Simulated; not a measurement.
# Sr6Ge4N4, PBE: a self-consistent calculation at fixed positions

Program: an electronic-structure code (development build), plane waves with its own PAW datasets. The cell is strained, with displaced atoms. It was generated, and needn't be a real material.

## Input

Lengths are in Å, energies in eV and positions fractional. Keys for the starting density, mixing and convergence are left out.

```yaml
crystal:
  lattice:
    - [8.96227, 0.004747, -0.051161]
    - [0.002041, 3.761853, -0.061867]
    - [-3.701791, -0.144035, 9.037326]
  atoms:
    - { symbol: Sr, position: [0.329303, 0.3105, 0.966306] }
    - { symbol: Sr, position: [0.696704, 0.655347, 0.045666] }
    - { symbol: Sr, position: [0.510088, 0.353534, 0.693128] }
    - { symbol: Sr, position: [0.484747, 0.767494, 0.332045] }
    - { symbol: Sr, position: [0.133062, 0.210883, 0.348387] }
    - { symbol: Sr, position: [0.877938, 0.816968, 0.622496] }
    - { symbol: Ge, position: [0.726498, 0.268319, 0.360004] }
    - { symbol: Ge, position: [0.22534, 0.796711, 0.651201] }
    - { symbol: Ge, position: [0.916866, 0.210891, 0.952935] }
    - { symbol: Ge, position: [0.070581, 0.7675, 0.08133] }
    - { symbol: "N", position: [0.673396, 0.216471, 0.505481] }
    - { symbol: "N", position: [0.356093, 0.789884, 0.508018] }
    - { symbol: "N", position: [0.57067, 0.261417, 0.183991] }
    - { symbol: "N", position: [0.470197, 0.858715, 0.831384] }
kpoints:
  mp_grid: { grid: [2, 5, 2], shift: [0.0, 0.0, 0.5] }
magnetization:
  spin_polarized: false
scf:
  occupations: { method: fermi_dirac, width: 0.0783 }
  lower_state_search: "off"
hamiltonian:
  pseudopotentials: { kind: paw }
  xc: pbe
basis:
  ecutwfc: 420
```

## Result

- Free energy: -39986.0711 eV per cell, -2856.1479 eV per atom (its zero depends on the PAW datasets)
- Energy extrapolated to zero smearing: -39986.0373 eV per cell
- Valence electrons: 136
- k-points at the start of the run: 10
- Spin: not polarised

Electrons near each atom are the smooth valence density's integral over a sphere (radii in Å: Sr 1.40, Ge 1.40, N 1.02). The spheres may overlap, only waves up to 11 Å⁻¹ are summed, and the values aren't ionic charges.

| Atom | Electrons |
|---|---|
| Sr 1 | 8.11 |
| Sr 2 | 8.18 |
| Sr 3 | 8.27 |
| Sr 4 | 8.27 |
| Sr 5 | 8.10 |
| Sr 6 | 8.17 |
| Ge 7 | 14.34 |
| Ge 8 | 12.89 |
| Ge 9 | 13.13 |
| Ge 10 | 13.15 |
| N 11 | 5.04 |
| N 12 | 4.70 |
| N 13 | 4.95 |
| N 14 | 4.72 |

Long-wave Fourier components of the smooth valence density, as its integral over the cell times exp(-iG·r), in electrons:

| h k l | d, Å | Re | Im |
|---|---|---|---|
| 0 0 1 | 9.012 | 0.96 | -2.96 |
| 1 0 0 | 8.274 | -3.35 | 2.48 |
| 1 0 -1 | 7.759 | 3.30 | 1.47 |
| 1 0 1 | 5.183 | 26.1 | -0.22 |
| 1 0 -2 | 4.809 | 28.1 | 14.6 |
| 0 0 2 | 4.506 | 14.7 | -3.18 |
| 2 0 -1 | 4.467 | 40.3 | 4.26 |
| 2 0 0 | 4.137 | -1.44 | -4.93 |
| 2 0 -2 | 3.880 | 2.50 | 10.9 |
| 0 1 0 | 3.760 | 5.33 | -0.88 |
| 0 1 -1 | 3.511 | 5.98 | -5.52 |
| 1 0 2 | 3.441 | 2.37 | -3.40 |
| 1 -1 0 | 3.438 | -15.3 | -8.32 |
| 0 1 1 | 3.431 | -15.1 | 1.22 |

This state isn't known to be the ground state.
